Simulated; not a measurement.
# Nd2Cu2Si2, PBE: a self-consistent calculation at fixed positions

Program: an electronic-structure code (development build), plane waves with its own PAW datasets. The cell matches entry 1542215 of the Crystallography Open Database, at 1.008 times its volume per atom.

## Input

Lengths are in Å, energies in eV and positions fractional. Keys for the starting density, mixing and convergence are left out.

```yaml
crystal:
  lattice:
    - [4.22152, 0.0, 0.0]
    - [-2.11076, 3.655947, 0.0]
    - [0.0, 0.0, 7.843404]
  atoms:
    - { symbol: Nd, position: [0.0, 0.0, 0.0] }
    - { symbol: Nd, position: [0.0, 0.0, 0.5] }
    - { symbol: Cu, position: [0.3333, 0.6667, 0.25] }
    - { symbol: Cu, position: [0.6666, 0.3333, 0.75] }
    - { symbol: Si, position: [0.3333, 0.6667, 0.75] }
    - { symbol: Si, position: [0.6666, 0.3333, 0.25] }
kpoints:
  mp_grid: { grid: [5, 5, 3], shift: [0.0, 0.0, 0.0] }
magnetization:
  spin_polarized: false
scf:
  occupations: { method: fermi_dirac }
  lower_state_search: "off"
hamiltonian:
  pseudopotentials: { kind: paw }
  xc: pbe
basis:
  ecutwfc: 420
```

## Result

- Free energy: -29184.3330 eV per cell, -4864.0555 eV per atom (its zero depends on the PAW datasets)
- Energy extrapolated to zero smearing: -29183.7128 eV per cell
- Valence electrons: 74
- k-points at the start of the run: 18
- Spin: not polarised

Electrons near each atom are the smooth valence density's integral over a sphere (radii in Å: Nd 1.40, Cu 1.40, Si 1.40). The spheres may overlap, only waves up to 11 Å⁻¹ are summed, and the values aren't ionic charges.

| Atom | Electrons |
|---|---|
| Nd 1 | 11.54 |
| Nd 2 | 11.54 |
| Cu 3 | 18.69 |
| Cu 4 | 18.69 |
| Si 5 | 3.43 |
| Si 6 | 3.43 |

Long-wave Fourier components of the smooth valence density, as its integral over the cell times exp(-iG·r), in electrons:

| h k l | d, Å | Re | Im |
|---|---|---|---|
| 0 0 2 | 3.922 | -18.8 | 0.00 |
| 0 1 0 | 3.656 | -1.30 | 0.00 |
| 1 0 0 | 3.656 | -1.31 | -0.01 |
| 1 -1 0 | 3.656 | -1.31 | -0.01 |
| 0 1 1 | 3.314 | 23.8 | 0.00 |
| 0 1 -1 | 3.314 | -23.8 | 0.00 |
| 1 0 1 | 3.314 | -23.8 | -0.01 |
| 1 0 -1 | 3.314 | 23.8 | 0.01 |
| 1 -1 1 | 3.314 | 23.8 | 0.01 |
| 1 -1 -1 | 3.314 | -23.8 | -0.01 |
| 0 1 2 | 2.674 | 25.5 | 0.00 |
| 0 1 -2 | 2.674 | 25.5 | 0.00 |
| 1 0 2 | 2.674 | 25.5 | 0.00 |
| 1 0 -2 | 2.674 | 25.5 | 0.00 |

This state isn't known to be the ground state.
